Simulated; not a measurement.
# InAg2Y, r2SCAN: a self-consistent calculation at fixed positions

Program: an electronic-structure code (development build), plane waves with its own PAW datasets. The cell is a known structure type with other elements put in, at an estimated volume, with no exact symmetry. It was generated, and needn't be a real material.

## Input

Lengths are in Å, energies in eV and positions fractional. Keys for the starting density, mixing and convergence are left out.

```yaml
crystal:
  lattice:
    - [0.00146485, 3.54374377, 3.54031909]
    - [3.53722406, 0.0039006, 3.53788234]
    - [3.53079653, 3.53487949, 0.01032813]
  atoms:
    - { symbol: In, position: [0.006376, 0.021089, 0.971326] }
    - { symbol: Ag, position: [0.225044, 0.263825, 0.246675] }
    - { symbol: Ag, position: [0.74121, 0.780446, 0.745173] }
    - { symbol: "Y", position: [0.506481, 0.485626, 0.518878] }
kpoints:
  mp_grid: { grid: [5, 5, 5], shift: [0.0, 0.5, 0.0] }
magnetization:
  spin_polarized: false
scf:
  occupations: { method: fermi_dirac }
  lower_state_search: "off"
hamiltonian:
  pseudopotentials: { kind: paw }
  xc: r2scan
basis:
  ecutwfc: 500
```

## Result

- Free energy: -24680.9457 eV per cell, -6170.2364 eV per atom (its zero depends on the PAW datasets)
- Energy extrapolated to zero smearing: -24680.9242 eV per cell
- Valence electrons: 62
- k-points at the start of the run: 63
- Spin: not polarised

Electrons near each atom are the smooth valence density's integral over a sphere (radii in Å: In 1.40, Ag 1.40, Y 1.40). The spheres may overlap, only waves up to 11 Å⁻¹ are summed, and the values aren't ionic charges.

| Atom | Electrons |
|---|---|
| In 1 | 11.44 |
| Ag 2 | 18.11 |
| Ag 3 | 18.11 |
| Y 4 | 8.81 |

Long-wave Fourier components of the smooth valence density, as the integral over the cell of the density times exp(-iG·r), in electrons:

| h k l | d, Å | Re | Im |
|---|---|---|---|
| 1 1 1 | 4.088 | -0.44 | 0.58 |
| 1 0 0 | 4.085 | 4.03 | 0.08 |
| 0 1 0 | 4.082 | 4.02 | -2.12 |
| 0 0 1 | 4.072 | 2.26 | 2.53 |
| 1 0 1 | 3.537 | -13.2 | -3.49 |
| 1 1 0 | 3.534 | -13.3 | -0.24 |
| 0 1 1 | 3.533 | -13.1 | 3.42 |
| 2 1 1 | 2.505 | 31.7 | 1.47 |
| 1 -1 0 | 2.502 | 31.3 | 5.32 |
| 1 2 1 | 2.501 | 31.5 | -3.83 |
| 1 1 2 | 2.498 | 31.7 | 0.80 |
| 1 0 -1 | 2.496 | 31.7 | 0.69 |
| 0 1 -1 | 2.496 | 31.2 | -4.63 |
| 2 0 1 | 2.135 | 0.27 | 0.75 |

This state isn't known to be the ground state.
